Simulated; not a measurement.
# P2Ba3O8, a composed functional: a self-consistent calculation at fixed positions

Program: an electronic-structure code (development build), plane waves with its own PAW datasets. The cell is disordered. It was generated, and needn't be a real material.

## Input

Lengths are in Å, energies in eV and positions fractional. Keys for the starting density, mixing and convergence are left out.

```yaml
crystal:
  lattice:
    - [5.610068, 0.435072, -0.722665]
    - [-0.010293, 6.140736, -0.730564]
    - [0.826274, -1.038593, 6.307834]
  atoms:
    - { symbol: P, position: [0.565161, 0.870709, 0.312436] }
    - { symbol: P, position: [0.712739, 0.342409, 0.798133] }
    - { symbol: Ba, position: [0.937513, 0.160741, 0.363112] }
    - { symbol: Ba, position: [0.705407, 0.849529, 0.760755] }
    - { symbol: Ba, position: [0.391749, 0.437397, 0.228851] }
    - { symbol: O, position: [0.290022, 0.28997, 0.800589] }
    - { symbol: O, position: [0.396732, 0.143593, 0.527546] }
    - { symbol: O, position: [0.991129, 0.428531, 0.994243] }
    - { symbol: O, position: [0.7273, 0.615366, 0.060972] }
    - { symbol: O, position: [0.096719, 0.071209, 0.733215] }
    - { symbol: O, position: [0.413583, 0.509161, 0.718527] }
    - { symbol: O, position: [0.00283, 0.726471, 0.109723] }
    - { symbol: O, position: [0.210997, 0.845057, 0.50221] }
kpoints:
  mp_grid: { grid: [3, 3, 3], shift: [0.0, 0.0, 0.0] }
magnetization:
  spin_polarized: false
scf:
  occupations: { method: fermi_dirac }
  lower_state_search: "off"
hamiltonian:
  pseudopotentials: { kind: paw }
  xc: { exchange: r2scan, correlation: pbesol }
basis:
  ecutwfc: 500
```

## Result

- Free energy: -23986.1105 eV per cell, -1845.0854 eV per atom (its zero depends on the PAW datasets)
- Energy extrapolated to zero smearing: -23986.0032 eV per cell
- Valence electrons: 88
- k-points at the start of the run: 14
- Spin: not polarised

Electrons near each atom are the smooth valence density's integral over a sphere (radii in Å: P 1.39, Ba 1.40, O 0.95). The spheres may overlap, only waves up to 11 Å⁻¹ are summed, and the values aren't ionic charges.

| Atom | Electrons |
|---|---|
| P 1 | 4.55 |
| P 2 | 4.57 |
| Ba 3 | 7.44 |
| Ba 4 | 7.39 |
| Ba 5 | 7.42 |
| O 6 | 5.36 |
| O 7 | 5.52 |
| O 8 | 5.49 |
| O 9 | 5.60 |
| O 10 | 5.43 |
| O 11 | 5.50 |
| O 12 | 5.43 |
| O 13 | 5.41 |

Long-wave Fourier components of the smooth valence density, as the integral over the cell of the density times exp(-iG·r), in electrons:

| h k l | d, Å | Re | Im |
|---|---|---|---|
| 0 0 1 | 6.195 | 0.20 | 6.57 |
| 0 1 0 | 5.920 | -3.23 | -3.60 |
| 1 0 0 | 5.650 | 0.37 | -4.51 |
| 0 1 -1 | 5.029 | -25.4 | 1.42 |
| 1 1 0 | 4.285 | -3.24 | -0.18 |
| 1 0 1 | 4.206 | 12.2 | 7.09 |
| 1 0 -1 | 4.144 | 4.10 | 15.2 |
| 1 -1 0 | 3.914 | 15.0 | -1.77 |
| 1 1 -1 | 3.883 | -12.4 | 3.67 |
| 0 1 1 | 3.789 | -11.0 | 7.35 |
| 1 -1 1 | 3.642 | 1.40 | 8.41 |
| 1 1 1 | 3.249 | -8.20 | -0.21 |
| 0 1 -2 | 3.121 | -9.19 | -0.04 |
| 0 0 2 | 3.098 | -5.13 | -3.27 |

This state isn't known to be the ground state.
